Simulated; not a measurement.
# Lu2Si2O4, a composed functional: a self-consistent calculation at fixed positions

Program: an electronic-structure code (development build), plane waves with its own PAW datasets. The cell is a known structure type with other elements put in, at an estimated volume. It was generated, and needn't be a real material.

## Input

Lengths are in Å, energies in eV and positions fractional. Keys for the starting density, mixing and convergence are left out.

```yaml
crystal:
  lattice:
    - [0.0, 4.96802, 0.0]
    - [4.96802, 0.0, 0.0]
    - [2.48401, 2.48401, -3.854505]
  atoms:
    - { symbol: Lu, position: [0.5, 0.5, 0.0] }
    - { symbol: Lu, position: [0.25, 0.75, 0.5] }
    - { symbol: Si, position: [0.0, 0.0, 0.0] }
    - { symbol: Si, position: [0.75, 0.25, 0.5] }
    - { symbol: O, position: [0.375, 0.2824, 0.75] }
    - { symbol: O, position: [0.7176, 0.125, 0.25] }
    - { symbol: O, position: [0.875, 0.9676, 0.75] }
    - { symbol: O, position: [0.0324, 0.625, 0.25] }
kpoints:
  mp_grid: { grid: [3, 3, 3], shift: [0, 0, 0] }
magnetization:
  spin_polarized: false
scf:
  occupations: { method: fermi_dirac, width: 0.0247 }
hamiltonian:
  pseudopotentials: { kind: paw }
  xc:
    exchange: hjs_pbesol
    correlation: pbesol
    exx: { coeff: 0.191, omega: 0.257 }
basis:
  ecutwfc: 420
```

## Result

The hybrid ran on the mesh above. Its free energy and density were then corrected to a 4×4×5 mesh, by adding the change that a PBEsol run showed between the two meshes.

- Free energy: -32767.9408 eV per cell, -4095.9926 eV per atom (its zero depends on the PAW datasets)
- Valence electrons: 82
- k-points at the start of the run: 6
- Spin: not polarised

Electrons near each atom are the smooth valence density's integral over a sphere (radii in Å: Lu 1.40, Si 1.40, O 0.95). The spheres may overlap, only waves up to 11 Å⁻¹ are summed, and the values aren't ionic charges.

| Atom | Electrons |
|---|---|
| Lu 1 | 23.23 |
| Lu 2 | 23.23 |
| Si 3 | 5.47 |
| Si 4 | 5.47 |
| O 5 | 5.87 |
| O 6 | 5.88 |
| O 7 | 5.88 |
| O 8 | 5.87 |

Long-wave Fourier components of the smooth valence density, as its integral over the cell times exp(-iG·r), in electrons:

| h k l | d, Å | Re | Im |
|---|---|---|---|
| 0 1 0 | 4.176 | -14.3 | 14.3 |
| 0 1 1 | 4.176 | -14.3 | -14.3 |
| 1 0 0 | 4.176 | -14.3 | -14.3 |
| 1 0 1 | 4.176 | -14.3 | 14.3 |
| 1 1 0 | 2.596 | 32.5 | 13.1 |
| 1 1 2 | 2.596 | 32.5 | -13.1 |
| 1 -1 1 | 2.596 | 32.5 | 13.1 |
| 1 -1 -1 | 2.596 | 32.5 | -13.1 |
| 0 2 1 | 2.484 | 20.4 | 0.00 |
| 2 0 1 | 2.484 | 20.4 | 0.00 |
| 0 1 2 | 2.282 | -16.7 | 16.6 |
| 0 1 -1 | 2.282 | -16.7 | -16.7 |
| 1 0 2 | 2.282 | -16.6 | -16.7 |
| 1 0 -1 | 2.282 | -16.7 | 16.7 |

This state isn't known to be the ground state.
